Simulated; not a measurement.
# Sc3OsC4, B3LYP: a self-consistent calculation at fixed positions

Program: an electronic-structure code (development build), plane waves with its own PAW datasets. The cell is strained, with displaced atoms. It was generated, and needn't be a real material.

## Input

Lengths are in Å, energies in eV and positions fractional. Keys for the starting density, mixing and convergence are left out.

```yaml
crystal:
  lattice:
    - [0.050744, 4.522357, 0.026547]
    - [3.246762, 0.037691, -0.029833]
    - [1.704154, 2.243407, -6.235799]
  atoms:
    - { symbol: Sc, position: [0.504941, 0.024519, 0.9816] }
    - { symbol: Sc, position: [0.184298, 0.170516, 0.599216] }
    - { symbol: Sc, position: [0.815846, 0.829411, 0.389914] }
    - { symbol: Os, position: [0.01413, 0.456418, 0.007609] }
    - { symbol: C, position: [0.537493, 0.348781, 0.260181] }
    - { symbol: C, position: [0.222722, 0.339649, 0.259011] }
    - { symbol: C, position: [0.418958, 0.617188, 0.742985] }
    - { symbol: C, position: [0.801189, 0.675204, 0.736074] }
kpoints:
  mp_grid: { grid: [3, 4, 2], shift: [0, 0, 0] }
magnetization:
  spin_polarized: false
scf:
  occupations: { method: fermi_dirac }
hamiltonian:
  pseudopotentials: { kind: paw }
  xc: b3lyp
basis:
  ecutwfc: 420
```

## Result

The hybrid ran on the mesh above. Its free energy and density were then corrected to a 4×6×3 mesh, by adding the change that a BLYP run showed between the two meshes.

- Free energy: -18832.5401 eV per cell, -2354.0675 eV per atom (its zero depends on the PAW datasets)
- Valence electrons: 65
- k-points at the start of the run: 14
- Spin: not polarised

Electrons near each atom are the smooth valence density's integral over a sphere (radii in Å: Sc 1.40, Os 1.40, C 1.06). The spheres may overlap, only waves up to 11 Å⁻¹ are summed, and the values aren't ionic charges.

| Atom | Electrons |
|---|---|
| Sc 1 | 10.00 |
| Sc 2 | 10.07 |
| Sc 3 | 9.90 |
| Os 4 | 15.19 |
| C 5 | 4.19 |
| C 6 | 4.25 |
| C 7 | 3.96 |
| C 8 | 3.90 |

Long-wave Fourier components of the smooth valence density, as its integral over the cell times exp(-iG·r), in electrons:

| h k l | d, Å | Re | Im |
|---|---|---|---|
| 0 0 1 | 6.233 | 7.43 | -0.03 |
| 1 0 0 | 4.267 | 6.18 | -1.72 |
| 1 0 1 | 4.234 | 4.17 | -1.48 |
| 0 1 1 | 3.155 | -8.41 | -2.51 |
| 0 1 0 | 3.127 | -1.94 | -3.92 |
| 0 0 2 | 3.116 | 9.33 | 0.71 |
| 1 0 -1 | 3.078 | -5.34 | 0.33 |
| 1 0 2 | 3.041 | -3.56 | -3.26 |
| 1 1 1 | 2.666 | 0.51 | -0.04 |
| 1 -1 0 | 2.608 | 2.81 | 2.01 |
| 0 1 2 | 2.581 | -4.47 | -1.25 |
| 0 1 -1 | 2.535 | -5.11 | -3.36 |
| 1 1 2 | 2.458 | -22.0 | -2.67 |
| 1 1 0 | 2.444 | -18.8 | 0.98 |

This state isn't known to be the ground state.
